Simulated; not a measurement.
# O12Nd2Mo2CsBa3, PBE: a self-consistent calculation at fixed positions

Program: an electronic-structure code (development build), plane waves with its own PAW datasets. The cell is a crystal's, with a point defect. It was generated, and needn't be a real material.

## Input

Lengths are in Å, energies in eV and positions fractional. Keys for the starting density, mixing and convergence are left out.

```yaml
crystal:
  lattice:
    - [6.23382, 6.169227, -0.000212]
    - [3.132737, -3.106497, -4.45654]
    - [-3.133561, 3.09237, -4.466909]
  atoms:
    - { symbol: O, position: [0.509683, 0.244126, 0.244797] }
    - { symbol: O, position: [0.978216, 0.727258, 0.70677] }
    - { symbol: O, position: [0.998122, 0.283785, 0.209721] }
    - { symbol: O, position: [0.486617, 0.75372, 0.787059] }
    - { symbol: O, position: [0.467127, 0.238479, 0.730975] }
    - { symbol: O, position: [0.954313, 0.737504, 0.277799] }
    - { symbol: O, position: [0.025409, 0.265969, 0.763493] }
    - { symbol: O, position: [0.55247, 0.780464, 0.247955] }
    - { symbol: Nd, position: [0.987738, 0.987994, 0.993024], spin: 3.0 }
    - { symbol: Nd, position: [0.497465, 0.510936, 0.484446], spin: 3.0 }
    - { symbol: Mo, position: [0.505695, 0.031463, 0.012553], spin: 2.0 }
    - { symbol: Mo, position: [0.983796, 0.491207, 0.479714], spin: 2.0 }
    - { symbol: O, position: [0.774056, 0.472805, 0.527935] }
    - { symbol: O, position: [0.274594, 0.007491, 0.03798] }
    - { symbol: O, position: [0.72711, 0.006399, 0.929801] }
    - { symbol: O, position: [0.222951, 0.524404, 0.474202] }
    - { symbol: Cs, position: [0.245155, 0.488341, 0.013635] }
    - { symbol: Ba, position: [0.730913, 0.017505, 0.470268] }
    - { symbol: Ba, position: [0.230405, 0.995889, 0.513559] }
    - { symbol: Ba, position: [0.747383, 0.482285, 0.001328] }
kpoints:
  mp_grid: { grid: [2, 3, 3], shift: [0.0, 0.0, 0.0] }
magnetization:
  spin_polarized: true
scf:
  occupations: { method: fermi_dirac }
hamiltonian:
  pseudopotentials: { kind: paw }
  xc: pbe
basis:
  ecutwfc: 420
```

## Result

- Free energy: -54921.2809 eV per cell, -2746.0640 eV per atom (its zero depends on the PAW datasets)
- Energy extrapolated to zero smearing: -54921.1490 eV per cell
- Valence electrons: 167
- k-points at the start of the run: 10
- Spin: collinear
- Total spin moment of the cell: about 7.0 μB

Electrons near each atom are the smooth valence density's integral over a sphere (radii in Å: O 0.95, Nd 1.40, Mo 1.40, Cs 1.40, Ba 1.40). The spheres may overlap, only waves up to 11 Å⁻¹ are summed, and the values aren't ionic charges. The spin moments are the program's own, from other spheres that don't overlap.

| Atom | Electrons | Spin moment, μB |
|---|---|---|
| O 1 | 5.67 | -0.01 |
| O 2 | 5.59 | -0.01 |
| O 3 | 5.60 | -0.01 |
| O 4 | 5.53 | -0.04 |
| O 5 | 5.57 | -0.03 |
| O 6 | 5.63 | -0.01 |
| O 7 | 5.57 | -0.04 |
| O 8 | 5.62 | -0.02 |
| Nd 9 | 11.61 | 2.81 |
| Nd 10 | 11.62 | 2.77 |
| Mo 11 | 12.59 | 0.41 |
| Mo 12 | 12.81 | 0.24 |
| O 13 | 5.69 | -0.01 |
| O 14 | 5.57 | -0.02 |
| O 15 | 5.63 | -0.02 |
| O 16 | 5.58 | -0.03 |
| Cs 17 | 6.75 | 0.00 |
| Ba 18 | 7.37 | 0.00 |
| Ba 19 | 7.30 | 0.00 |
| Ba 20 | 7.33 | 0.00 |

Long-wave Fourier components of the smooth valence density, as its integral over the cell times exp(-iG·r), in electrons:

| h k l | d, Å | Re | Im |
|---|---|---|---|
| 1 0 0 | 8.770 | 0.24 | 5.37 |
| 0 0 1 | 6.271 | -0.57 | -3.21 |
| 0 1 0 | 6.270 | -0.68 | -3.80 |
| 1 0 -1 | 5.121 | -7.13 | -1.11 |
| 1 1 0 | 5.117 | -11.3 | 1.76 |
| 1 -1 0 | 5.085 | -6.73 | -1.82 |
| 1 0 1 | 5.081 | -4.24 | 1.10 |
| 0 1 1 | 4.462 | 37.1 | -2.38 |
| 0 1 -1 | 4.407 | 36.1 | -6.84 |
| 2 0 0 | 4.385 | 35.9 | 1.63 |
| 1 -1 -1 | 3.978 | 2.01 | 1.51 |
| 1 1 1 | 3.975 | -0.72 | 2.09 |
| 1 1 -1 | 3.955 | -2.21 | -4.10 |
| 1 -1 1 | 3.921 | 1.31 | 4.89 |

This state isn't known to be the ground state. An open f shell has many self-consistent states, and a run often ends in a higher one.
